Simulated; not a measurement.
# Co2Cl4, revPBE: a self-consistent calculation at fixed positions

Program: an electronic-structure code (development build), plane waves with its own PAW datasets. The cell is strained, with displaced atoms. It was generated, and needn't be a real material.

## Input

Lengths are in Å, energies in eV and positions fractional. Keys for the starting density, mixing and convergence are left out.

```yaml
crystal:
  lattice:
    - [2.009731, -4.965594, -3.047984]
    - [-0.009681, 1.865535, -3.062934]
    - [5.151713, 3.43306, 0.022967]
  atoms:
    - { symbol: Co, position: [0.965152, 0.157721, 0.959308] }
    - { symbol: Co, position: [0.461832, 0.511422, 0.020797] }
    - { symbol: Cl, position: [0.147811, 0.70149, 0.707105] }
    - { symbol: Cl, position: [0.588017, 0.138155, 0.745955] }
    - { symbol: Cl, position: [0.391309, 0.983023, 0.281994] }
    - { symbol: Cl, position: [0.787213, 0.296966, 0.237307] }
kpoints:
  mp_grid: { grid: [3, 5, 3], shift: [0.0, 0.5, 0.0] }
magnetization:
  spin_polarized: true
  magnetic_field: -21.05
scf:
  occupations: { method: gaussian, width: 0.0465 }
hamiltonian:
  pseudopotentials: { kind: paw }
  xc: revpbe
basis:
  ecutwfc: 420
```

## Result

- Free energy: -14589.5921 eV per cell, -2431.5987 eV per atom (its zero depends on the PAW datasets)
- Energy extrapolated to zero smearing: -14589.5921 eV per cell
- Valence electrons: 62
- k-points at the start of the run: 23
- Spin: collinear
- Total spin moment of the cell: about -6.0 μB

Electrons near each atom are the smooth valence density's integral over a sphere (radii in Å: Co 1.39, Cl 1.28). The spheres may overlap, only waves up to 11 Å⁻¹ are summed, and the values aren't ionic charges. The spin moments are the program's own, from other spheres that don't overlap.

| Atom | Electrons | Spin moment, μB |
|---|---|---|
| Co 1 | 15.84 | -2.46 |
| Co 2 | 16.31 | -2.45 |
| Cl 3 | 6.19 | -0.14 |
| Cl 4 | 6.20 | -0.19 |
| Cl 5 | 6.25 | -0.17 |
| Cl 6 | 6.29 | -0.16 |

Long-wave Fourier components of the smooth valence density, as its integral over the cell times exp(-iG·r), in electrons:

| h k l | d, Å | Re | Im |
|---|---|---|---|
| 1 0 0 | 6.056 | -4.68 | 0.09 |
| 0 0 1 | 5.835 | 27.6 | 1.79 |
| 1 0 -1 | 4.655 | -2.03 | -5.03 |
| 1 0 1 | 3.859 | 1.37 | 7.86 |
| 0 1 0 | 3.434 | -1.66 | -12.9 |
| 0 1 1 | 3.422 | -7.95 | -8.97 |
| 1 1 0 | 3.062 | 23.4 | -4.53 |
| 1 -1 -1 | 3.050 | 19.7 | 16.4 |
| 2 0 0 | 3.028 | 20.4 | 9.56 |
| 1 -1 0 | 2.918 | 3.45 | 11.1 |
| 2 0 -1 | 2.918 | 11.0 | 6.74 |
| 0 0 2 | 2.917 | 9.82 | 1.71 |
| 1 1 1 | 2.913 | 13.1 | -5.21 |
| 1 0 -2 | 2.842 | 3.48 | -8.04 |

This state isn't known to be the ground state.
